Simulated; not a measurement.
# As2C5N6, PBEsol: a self-consistent calculation at fixed positions

Program: an electronic-structure code (development build), plane waves with its own PAW datasets. The cell is a crystal's, with a point defect. It was generated, and needn't be a real material.

## Input

Lengths are in Å, energies in eV and positions fractional. Keys for the starting density, mixing and convergence are left out.

```yaml
crystal:
  lattice:
    - [4.543622, 3.412304, 0.001652]
    - [4.503102, -3.358336, -0.014617]
    - [1.717903, -0.010457, -8.67658]
  atoms:
    - { symbol: As, position: [0.282542, 0.291897, 0.746229] }
    - { symbol: As, position: [0.734311, 0.700319, 0.258026] }
    - { symbol: C, position: [0.415504, 0.018446, 0.631439] }
    - { symbol: C, position: [0.974501, 0.557149, 0.356262] }
    - { symbol: "N", position: [0.400357, 0.977118, 0.04803] }
    - { symbol: "N", position: [0.001381, 0.586916, 0.931703] }
    - { symbol: C, position: [0.737147, 0.9986, 0.252089] }
    - { symbol: "N", position: [0.810384, 0.228539, 0.742964] }
    - { symbol: "N", position: [0.771902, 0.209408, 0.235711] }
    - { symbol: "N", position: [0.520637, 0.84422, 0.567846] }
    - { symbol: "N", position: [0.136162, 0.465091, 0.429895] }
    - { symbol: C, position: [0.363729, 0.065786, 0.922752] }
    - { symbol: C, position: [0.927084, 0.651248, 0.055613] }
kpoints:
  mp_grid: { grid: [4, 4, 2], shift: [0.5, 0.0, 0.0] }
magnetization:
  spin_polarized: false
scf:
  occupations: { method: fermi_dirac }
  lower_state_search: "off"
hamiltonian:
  pseudopotentials: { kind: paw }
  xc: pbesol
total_charge: -1
basis:
  ecutwfc: 420
```

## Result

- Free energy: -13111.1321 eV per cell, -1008.5486 eV per atom (its zero depends on the PAW datasets)
- Energy extrapolated to zero smearing: -13110.9967 eV per cell
- Valence electrons: 81
- k-points at the start of the run: 16
- Spin: not polarised

Electrons near each atom are the smooth valence density's integral over a sphere (radii in Å: As 1.40, C 1.06, N 1.02). The spheres may overlap, only waves up to 11 Å⁻¹ are summed, and the values aren't ionic charges.

| Atom | Electrons |
|---|---|
| As 1 | 14.30 |
| As 2 | 15.36 |
| C 3 | 4.67 |
| C 4 | 5.00 |
| N 5 | 5.26 |
| N 6 | 5.17 |
| C 7 | 4.70 |
| N 8 | 4.17 |
| N 9 | 5.04 |
| N 10 | 5.23 |
| N 11 | 5.22 |
| C 12 | 4.70 |
| C 13 | 4.56 |

Long-wave Fourier components of the smooth valence density, as its integral over the cell times exp(-iG·r), in electrons:

| h k l | d, Å | Re | Im |
|---|---|---|---|
| 0 0 1 | 8.674 | 1.29 | -2.65 |
| 1 0 0 | 5.415 | -1.40 | 4.50 |
| 0 1 0 | 5.349 | -2.24 | -1.11 |
| 1 0 1 | 4.852 | 31.4 | -6.66 |
| 0 1 1 | 4.823 | 27.2 | 4.02 |
| 1 1 0 | 4.436 | -37.5 | 1.10 |
| 1 0 -1 | 4.372 | -24.8 | 5.91 |
| 0 0 2 | 4.337 | -20.6 | 0.82 |
| 0 1 -1 | 4.324 | -20.0 | -2.79 |
| 1 1 1 | 4.306 | -3.50 | 0.78 |
| 1 1 -1 | 3.669 | 2.19 | 0.45 |
| 1 0 2 | 3.594 | 2.30 | -2.50 |
| 0 1 2 | 3.590 | 3.20 | 0.09 |
| 1 1 2 | 3.458 | -3.40 | -7.04 |

This state isn't known to be the ground state.
